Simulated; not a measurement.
# Tl4Co2Hf2S8, PBE: a self-consistent calculation at fixed positions

Program: an electronic-structure code (development build), plane waves with its own PAW datasets. The cell is a known structure type with other elements put in, then strained and with its atoms displaced. It was generated, and needn't be a real material.

## Input

Lengths are in Å, energies in eV and positions fractional. Keys for the starting density, mixing and convergence are left out.

```yaml
crystal:
  lattice:
    - [-0.006216, 7.898182, 0.231583]
    - [7.536377, -3.954936, -0.126786]
    - [2.165312, -0.180018, -6.160578]
  atoms:
    - { symbol: Tl, position: [0.641649, 0.508192, 0.795654] }
    - { symbol: Tl, position: [0.12576, 0.502937, 0.73065] }
    - { symbol: Tl, position: [0.360229, 0.483115, 0.216581] }
    - { symbol: Tl, position: [0.867909, 0.509794, 0.25161] }
    - { symbol: Co, position: [0.614794, 0.993905, 0.765235] }
    - { symbol: Co, position: [0.383673, 0.977903, 0.236741] }
    - { symbol: Hf, position: [0.122891, 0.992053, 0.756431] }
    - { symbol: Hf, position: [0.883035, 0.006955, 0.242088] }
    - { symbol: S, position: [0.194065, 0.183467, 0.990276] }
    - { symbol: S, position: [0.999352, 0.789204, 0.526369] }
    - { symbol: S, position: [0.791563, 0.787579, 0.97785] }
    - { symbol: S, position: [0.989983, 0.176129, 0.475477] }
    - { symbol: S, position: [0.435064, 0.187141, 0.542796] }
    - { symbol: S, position: [0.230237, 0.790788, 0.974512] }
    - { symbol: S, position: [0.537989, 0.769064, 0.473923] }
    - { symbol: S, position: [0.758907, 0.218286, 0.031228] }
kpoints:
  mp_grid: { grid: [3, 3, 3], shift: [0.0, 0.5, 0.5] }
magnetization:
  spin_polarized: false
scf:
  occupations: { method: fermi_dirac }
  lower_state_search: "off"
hamiltonian:
  pseudopotentials: { kind: paw }
  xc: pbe
basis:
  ecutwfc: 420
```

## Result

- Free energy: -94694.2114 eV per cell, -5918.3882 eV per atom (its zero depends on the PAW datasets)
- Energy extrapolated to zero smearing: -94693.9280 eV per cell
- Valence electrons: 186
- k-points at the start of the run: 14
- Spin: not polarised

Electrons near each atom are the smooth valence density's integral over a sphere (radii in Å: Tl 1.40, Co 1.39, Hf 1.40, S 1.32). The spheres may overlap, only waves up to 11 Å⁻¹ are summed, and the values aren't ionic charges.

| Atom | Electrons |
|---|---|
| Tl 1 | 11.24 |
| Tl 2 | 11.19 |
| Tl 3 | 11.18 |
| Tl 4 | 11.21 |
| Co 5 | 15.83 |
| Co 6 | 15.87 |
| Hf 7 | 24.27 |
| Hf 8 | 24.05 |
| S 9 | 5.43 |
| S 10 | 5.41 |
| S 11 | 5.39 |
| S 12 | 5.52 |
| S 13 | 5.28 |
| S 14 | 5.40 |
| S 15 | 5.20 |
| S 16 | 5.29 |

Long-wave Fourier components of the smooth valence density, as its integral over the cell times exp(-iG·r), in electrons:

| h k l | d, Å | Re | Im |
|---|---|---|---|
| 0 1 0 | 7.103 | 45.8 | 4.24 |
| 1 0 0 | 6.949 | 16.6 | -0.69 |
| 1 -1 0 | 6.844 | 13.2 | -1.48 |
| 0 0 1 | 6.149 | 8.87 | 1.13 |
| 0 1 1 | 5.679 | -2.72 | 0.44 |
| 1 -1 -1 | 5.146 | -15.4 | -2.26 |
| 1 0 1 | 4.884 | 9.69 | 1.80 |
| 1 0 -1 | 4.369 | -12.4 | 2.13 |
| 1 -1 1 | 4.159 | 15.2 | -1.14 |
| 1 1 0 | 4.092 | 8.79 | -3.29 |
| 0 1 -1 | 4.032 | 3.47 | -1.09 |
| 1 -2 0 | 4.028 | 2.81 | 4.12 |
| 1 -2 -1 | 3.991 | -23.8 | -3.07 |
| 2 -1 0 | 3.944 | 7.17 | -0.89 |

This state isn't known to be the ground state.
